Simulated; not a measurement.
# Li2Ir2In8, r2SCAN: a self-consistent calculation at fixed positions

Program: an electronic-structure code (development build), plane waves with its own PAW datasets. The cell is a known structure type with other elements put in, at an estimated volume. It was generated, and needn't be a real material.

## Input

Lengths are in Å, energies in eV and positions fractional. Keys for the starting density, mixing and convergence are left out.

```yaml
crystal:
  lattice:
    - [4.35602, 0.0, 0.0]
    - [2.17801, -8.144562, 0.0]
    - [0.0, 0.0, -6.975897]
  atoms:
    - { symbol: Li, position: [0.3748, 0.2504, 0.75] }
    - { symbol: Li, position: [0.6252, 0.7496, 0.25] }
    - { symbol: Ir, position: [0.71906, 0.56188, 0.75] }
    - { symbol: Ir, position: [0.28094, 0.43812, 0.25] }
    - { symbol: In, position: [0.18587, 0.62826, 0.9552] }
    - { symbol: In, position: [0.81413, 0.37174, 0.4552] }
    - { symbol: In, position: [0.81413, 0.37174, 0.0448] }
    - { symbol: In, position: [0.18587, 0.62826, 0.5448] }
    - { symbol: In, position: [0.56541, 0.86918, 0.75] }
    - { symbol: In, position: [0.43459, 0.13082, 0.25] }
    - { symbol: In, position: [0.0, 0.0, 0.0] }
    - { symbol: In, position: [0.0, 0.0, 0.5] }
kpoints:
  mp_grid: { grid: [4, 3, 3], shift: [0.0, 0.0, 0.5] }
magnetization:
  spin_polarized: false
scf:
  occupations: { method: fermi_dirac, width: 0.086 }
  lower_state_search: "off"
hamiltonian:
  pseudopotentials: { kind: paw }
  xc: r2scan
basis:
  ecutwfc: 500
```

## Result

- Free energy: -69203.8494 eV per cell, -5766.9875 eV per atom (its zero depends on the PAW datasets)
- Energy extrapolated to zero smearing: -69203.7999 eV per cell
- Valence electrons: 144
- k-points at the start of the run: 14
- Spin: not polarised

Electrons near each atom are the smooth valence density's integral over a sphere (radii in Å: Li 1.40, Ir 1.40, In 1.40). The spheres may overlap, only waves up to 11 Å⁻¹ are summed, and the values aren't ionic charges.

| Atom | Electrons |
|---|---|
| Li 1 | 2.42 |
| Li 2 | 2.42 |
| Ir 3 | 16.34 |
| Ir 4 | 16.34 |
| In 5 | 11.72 |
| In 6 | 11.72 |
| In 7 | 11.72 |
| In 8 | 11.72 |
| In 9 | 11.63 |
| In 10 | 11.63 |
| In 11 | 11.50 |
| In 12 | 11.50 |

Long-wave Fourier components of the smooth valence density, as its integral over the cell times exp(-iG·r), in electrons:

| h k l | d, Å | Re | Im |
|---|---|---|---|
| 0 1 0 | 8.145 | -22.2 | 0.00 |
| 0 1 1 | 5.298 | -30.2 | 0.00 |
| 0 1 -1 | 5.298 | 30.2 | 0.00 |
| 1 0 0 | 4.208 | 8.62 | 0.00 |
| 1 1 0 | 4.208 | 8.62 | 0.00 |
| 0 2 0 | 4.072 | 29.8 | 0.00 |
| 1 0 1 | 3.603 | -18.4 | 0.00 |
| 1 0 -1 | 3.603 | 18.4 | 0.00 |
| 1 1 1 | 3.603 | 18.4 | 0.00 |
| 1 1 -1 | 3.603 | -18.4 | 0.00 |
| 0 2 1 | 3.517 | 8.53 | 0.00 |
| 0 2 -1 | 3.517 | -8.53 | 0.00 |
| 0 0 2 | 3.488 | 2.00 | 0.00 |
| 1 2 0 | 3.398 | -5.08 | 0.00 |

This state isn't known to be the ground state.
